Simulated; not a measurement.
# Ba2Pd2P2, r2SCAN50: a self-consistent calculation at fixed positions

Program: an electronic-structure code (development build), plane waves with its own PAW datasets. The cell is a known structure type with other elements put in, at an estimated volume. It was generated, and needn't be a real material.

## Input

Lengths are in Å, energies in eV and positions fractional. Keys for the starting density, mixing and convergence are left out.

```yaml
crystal:
  lattice:
    - [2.238266, 3.876787, 0.0]
    - [-2.238266, 3.876787, 0.0]
    - [0.0, 0.0, 8.778854]
  atoms:
    - { symbol: Ba, position: [0.0, 0.0, 0.0] }
    - { symbol: Ba, position: [0.0, 0.0, 0.5] }
    - { symbol: Pd, position: [0.3333, 0.3334, 0.25], spin: 1.0 }
    - { symbol: Pd, position: [0.6666, 0.6667, 0.75], spin: -1.0 }
    - { symbol: P, position: [0.3333, 0.3334, 0.75] }
    - { symbol: P, position: [0.6666, 0.6667, 0.25] }
kpoints:
  mp_grid: { grid: [3, 3, 1], shift: [0, 0, 0] }
magnetization:
  spin_polarized: true
scf:
  occupations: { method: cold, width: 0.096 }
hamiltonian:
  pseudopotentials: { kind: paw }
  xc: r2scan50
basis:
  ecutwfc: 500
```

## Result

The hybrid ran on the mesh above. Its free energy and density were then corrected to a 5×5×2 mesh, by adding the change that an r2SCAN run showed between the two meshes.

- Free energy: -27420.5512 eV per cell, -4570.0919 eV per atom (its zero depends on the PAW datasets)
- Valence electrons: 66
- k-points at the start of the run: 5
- Spin: collinear
- Total spin moment of the cell: about -0.2 μB

Electrons near each atom are the smooth valence density's integral over a sphere (radii in Å: Ba 1.40, Pd 1.40, P 1.39). The spheres may overlap, only waves up to 11 Å⁻¹ are summed, and the values aren't ionic charges. The spin moments are the program's own, from other spheres that don't overlap.

| Atom | Electrons | Spin moment, μB |
|---|---|---|
| Ba 1 | 7.34 | 0.00 |
| Ba 2 | 7.34 | 0.00 |
| Pd 3 | 17.36 | 0.08 |
| Pd 4 | 17.36 | -0.13 |
| P 5 | 4.40 | -0.21 |
| P 6 | 4.40 | 0.11 |

Long-wave Fourier components of the smooth valence density, as the integral over the cell of the density times exp(-iG·r), in electrons:

| h k l | d, Å | Re | Im |
|---|---|---|---|
| 0 0 1 | 8.779 | 0.00 | -0.02 |
| 0 0 2 | 4.389 | -24.2 | 0.00 |
| 0 1 0 | 3.877 | -6.64 | 0.00 |
| 1 0 0 | 3.877 | -6.64 | -0.01 |
| 1 1 0 | 3.877 | -6.62 | -0.01 |
| 0 1 1 | 3.546 | -18.6 | 0.01 |
| 0 1 -1 | 3.546 | 18.6 | -0.01 |
| 1 0 1 | 3.546 | -18.6 | 0.00 |
| 1 0 -1 | 3.546 | 18.6 | 0.00 |
| 1 1 1 | 3.546 | 18.5 | 0.00 |
| 1 1 -1 | 3.546 | -18.5 | 0.00 |
| 0 1 2 | 2.906 | 19.4 | 0.00 |
| 0 1 -2 | 2.906 | 19.4 | 0.00 |
| 1 0 2 | 2.906 | 19.4 | 0.01 |

This state isn't known to be the ground state. The atoms' spin moments are those before the correction to the finer mesh.
